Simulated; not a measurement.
# LaRu3B2, r2SCAN: a self-consistent calculation at fixed positions

Program: an electronic-structure code (development build), plane waves with its own PAW datasets. The cell is a known structure type with other elements put in, then strained and with its atoms displaced. It was generated, and needn't be a real material.

## Input

Lengths are in Å, energies in eV and positions fractional. Keys for the starting density, mixing and convergence are left out.

```yaml
crystal:
  lattice:
    - [5.418971, 0.098575, 0.046688]
    - [-2.624116, 4.684771, 0.040654]
    - [0.026246, 0.041542, 3.173817]
  atoms:
    - { symbol: La, position: [0.03608, 0.034332, 0.037215] }
    - { symbol: Ru, position: [0.504512, 0.02458, 0.473974] }
    - { symbol: Ru, position: [0.496509, 0.501157, 0.5448] }
    - { symbol: Ru, position: [0.999651, 0.478107, 0.47329] }
    - { symbol: B, position: [0.310761, 0.652775, 0.989751] }
    - { symbol: B, position: [0.682131, 0.329938, 0.998228] }
kpoints:
  mp_grid: { grid: [4, 4, 6], shift: [0.0, 0.0, 0.0] }
magnetization:
  spin_polarized: false
scf:
  occupations: { method: fermi_dirac, width: 0.0104 }
  lower_state_search: "off"
hamiltonian:
  pseudopotentials: { kind: paw }
  xc: r2scan
basis:
  ecutwfc: 500
```

## Result

- Free energy: -24251.6740 eV per cell, -4041.9457 eV per atom (its zero depends on the PAW datasets)
- Energy extrapolated to zero smearing: -24251.6735 eV per cell
- Valence electrons: 65
- k-points at the start of the run: 52
- Spin: not polarised

Electrons near each atom are the smooth valence density's integral over a sphere (radii in Å: La 1.40, Ru 1.40, B 1.15). The spheres may overlap, only waves up to 11 Å⁻¹ are summed, and the values aren't ionic charges.

| Atom | Electrons |
|---|---|
| La 1 | 8.45 |
| Ru 2 | 15.54 |
| Ru 3 | 15.53 |
| Ru 4 | 15.64 |
| B 5 | 3.03 |
| B 6 | 3.15 |

Long-wave Fourier components of the smooth valence density, as the integral over the cell of the density times exp(-iG·r), in electrons:

| h k l | d, Å | Re | Im |
|---|---|---|---|
| 1 0 0 | 4.775 | -7.77 | -1.55 |
| 0 1 0 | 4.731 | -8.36 | -5.35 |
| 1 -1 0 | 4.629 | -8.10 | 0.50 |
| 0 0 1 | 3.173 | -22.5 | -1.46 |
| 1 1 0 | 2.769 | -3.46 | -0.72 |
| 2 -1 0 | 2.708 | -3.45 | 0.74 |
| 1 -2 0 | 2.684 | -3.44 | -4.63 |
| 1 0 1 | 2.676 | 10.4 | -4.03 |
| 0 1 1 | 2.667 | 9.47 | -1.46 |
| 1 -1 1 | 2.618 | 10.0 | 4.09 |
| 1 -1 -1 | 2.616 | 10.2 | -4.71 |
| 1 0 -1 | 2.610 | 10.1 | 2.39 |
| 0 1 -1 | 2.604 | 10.4 | 4.73 |
| 2 0 0 | 2.387 | 23.4 | -1.20 |

This state isn't known to be the ground state.
